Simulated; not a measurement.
# Er4As4Te4, PBE: a self-consistent calculation at fixed positions

Program: an electronic-structure code (development build), plane waves with its own PAW datasets. The cell matches entry 4321154 of the Crystallography Open Database, at 1.031 times its volume per atom.

## Input

Lengths are in Å, energies in eV and positions fractional. Keys for the starting density, mixing and convergence are left out.

```yaml
crystal:
  lattice:
    - [7.524141, 0.0, 0.0]
    - [0.0, 4.04888, 0.0]
    - [0.0, 0.0, 9.855192]
  atoms:
    - { symbol: Er, position: [0.23099, 0.25, 0.34094] }
    - { symbol: Er, position: [0.26901, 0.75, 0.84094] }
    - { symbol: Er, position: [0.73099, 0.25, 0.15906] }
    - { symbol: Er, position: [0.76901, 0.75, 0.65906] }
    - { symbol: As, position: [0.09734, 0.25, 0.03964] }
    - { symbol: As, position: [0.40266, 0.75, 0.53964] }
    - { symbol: As, position: [0.59734, 0.25, 0.46036] }
    - { symbol: As, position: [0.90266, 0.75, 0.96036] }
    - { symbol: Te, position: [0.08404, 0.25, 0.64834] }
    - { symbol: Te, position: [0.41596, 0.75, 0.14834] }
    - { symbol: Te, position: [0.58404, 0.25, 0.85166] }
    - { symbol: Te, position: [0.91596, 0.75, 0.35166] }
kpoints:
  mp_grid: { grid: [3, 5, 2], shift: [0.5, 0.5, 0.0] }
magnetization:
  spin_polarized: false
scf:
  occupations: { method: fermi_dirac }
  lower_state_search: "off"
hamiltonian:
  pseudopotentials: { kind: paw }
  xc: pbe
basis:
  ecutwfc: 420
```

## Result

- Free energy: -95701.0398 eV per cell, -7975.0866 eV per atom (its zero depends on the PAW datasets)
- Energy extrapolated to zero smearing: -95699.9214 eV per cell
- Valence electrons: 212
- k-points at the start of the run: 12
- Spin: not polarised

Electrons near each atom are the smooth valence density's integral over a sphere (radii in Å: Er 1.40, As 1.40, Te 1.40). The spheres may overlap, only waves up to 11 Å⁻¹ are summed, and the values aren't ionic charges.

| Atom | Electrons |
|---|---|
| Er 1 | 19.99 |
| Er 2 | 19.99 |
| Er 3 | 19.99 |
| Er 4 | 19.99 |
| As 5 | 13.98 |
| As 6 | 13.98 |
| As 7 | 13.98 |
| As 8 | 13.98 |
| Te 9 | 14.19 |
| Te 10 | 14.19 |
| Te 11 | 14.19 |
| Te 12 | 14.19 |

Long-wave Fourier components of the smooth valence density, as its integral over the cell times exp(-iG·r), in electrons:

| h k l | d, Å | Re | Im |
|---|---|---|---|
| 1 0 1 | 5.980 | 9.07 | 0.00 |
| 1 0 -1 | 5.980 | 9.07 | 0.00 |
| 0 0 2 | 4.928 | -0.81 | 0.00 |
| 1 0 2 | 4.122 | 26.3 | 0.00 |
| 1 0 -2 | 4.122 | -26.3 | 0.00 |
| 2 0 0 | 3.762 | -26.4 | 0.00 |
| 0 1 1 | 3.745 | -30.8 | 0.00 |
| 0 1 -1 | 3.745 | 30.8 | 0.00 |
| 2 0 1 | 3.515 | 7.04 | 0.00 |
| 2 0 -1 | 3.515 | -7.04 | 0.00 |
| 1 1 1 | 3.353 | 21.7 | 0.00 |
| 1 1 -1 | 3.353 | 21.7 | 0.00 |
| 1 -1 1 | 3.353 | -21.7 | 0.00 |
| 1 -1 -1 | 3.353 | -21.7 | 0.00 |

This state isn't known to be the ground state.
